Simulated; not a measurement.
# Si6Ti10, a composed functional: a self-consistent calculation at fixed positions

Program: an electronic-structure code (development build), plane waves with its own PAW datasets. The cell is a known structure type with other elements put in, at an estimated volume. It was generated, and needn't be a real material.

## Input

Lengths are in Å, energies in eV and positions fractional. Keys for the starting density, mixing and convergence are left out.

```yaml
crystal:
  lattice:
    - [3.67887, 6.371987, 0.0]
    - [-3.67887, 6.371987, 0.0]
    - [0.0, 0.0, 5.098777]
  atoms:
    - { symbol: Si, position: [0.6, 0.4, 0.25] }
    - { symbol: Si, position: [0.6, 0.0, 0.75] }
    - { symbol: Si, position: [0.0, 0.6, 0.25] }
    - { symbol: Si, position: [0.4, 0.6, 0.75] }
    - { symbol: Si, position: [0.4, 0.0, 0.25] }
    - { symbol: Si, position: [0.0, 0.4, 0.75] }
    - { symbol: Ti, position: [0.3333, 0.3334, 0.0] }
    - { symbol: Ti, position: [0.6666, 0.6667, 0.5] }
    - { symbol: Ti, position: [0.6667, 0.6666, 0.0] }
    - { symbol: Ti, position: [0.3334, 0.3333, 0.5] }
    - { symbol: Ti, position: [0.23, 0.77, 0.25] }
    - { symbol: Ti, position: [0.23, 0.0, 0.75] }
    - { symbol: Ti, position: [0.0, 0.23, 0.25] }
    - { symbol: Ti, position: [0.77, 0.23, 0.75] }
    - { symbol: Ti, position: [0.77, 0.0, 0.25] }
    - { symbol: Ti, position: [0.0, 0.77, 0.75] }
kpoints:
  mp_grid: { grid: [3, 3, 4], shift: [0.0, 0.0, 0.0] }
magnetization:
  spin_polarized: false
scf:
  occupations: { method: fermi_dirac }
  lower_state_search: "off"
hamiltonian:
  pseudopotentials: { kind: paw }
  xc: { exchange: r2scan, correlation: pbesol }
basis:
  ecutwfc: 500
```

## Result

- Free energy: -28938.6624 eV per cell, -1808.6664 eV per atom (its zero depends on the PAW datasets)
- Energy extrapolated to zero smearing: -28938.4619 eV per cell
- Valence electrons: 144
- k-points at the start of the run: 14
- Spin: not polarised

Electrons near each atom are the smooth valence density's integral over a sphere (radii in Å: Si 1.40, Ti 1.40). The spheres may overlap, only waves up to 11 Å⁻¹ are summed, and the values aren't ionic charges.

| Atom | Electrons |
|---|---|
| Si 1 | 3.77 |
| Si 2 | 3.77 |
| Si 3 | 3.77 |
| Si 4 | 3.77 |
| Si 5 | 3.77 |
| Si 6 | 3.77 |
| Ti 7 | 11.29 |
| Ti 8 | 11.29 |
| Ti 9 | 11.29 |
| Ti 10 | 11.29 |
| Ti 11 | 10.91 |
| Ti 12 | 10.91 |
| Ti 13 | 10.91 |
| Ti 14 | 10.91 |
| Ti 15 | 10.91 |
| Ti 16 | 10.91 |

Long-wave Fourier components of the smooth valence density, as its integral over the cell times exp(-iG·r), in electrons:

| h k l | d, Å | Re | Im |
|---|---|---|---|
| 0 1 0 | 6.372 | 1.43 | 0.00 |
| 1 0 0 | 6.372 | 1.43 | 0.00 |
| 1 1 0 | 6.372 | 1.44 | 0.00 |
| 1 -1 0 | 3.679 | 17.2 | 0.00 |
| 1 2 0 | 3.679 | 17.2 | 0.00 |
| 2 1 0 | 3.679 | 17.2 | 0.00 |
| 0 2 0 | 3.186 | -25.7 | 0.00 |
| 2 0 0 | 3.186 | -25.7 | 0.00 |
| 2 2 0 | 3.186 | -25.7 | 0.00 |
| 1 -1 1 | 2.983 | 20.3 | 0.00 |
| 1 -1 -1 | 2.983 | -20.3 | 0.00 |
| 1 2 1 | 2.983 | 20.3 | 0.00 |
| 1 2 -1 | 2.983 | -20.3 | 0.00 |
| 2 1 1 | 2.983 | -20.3 | 0.00 |

This state isn't known to be the ground state.
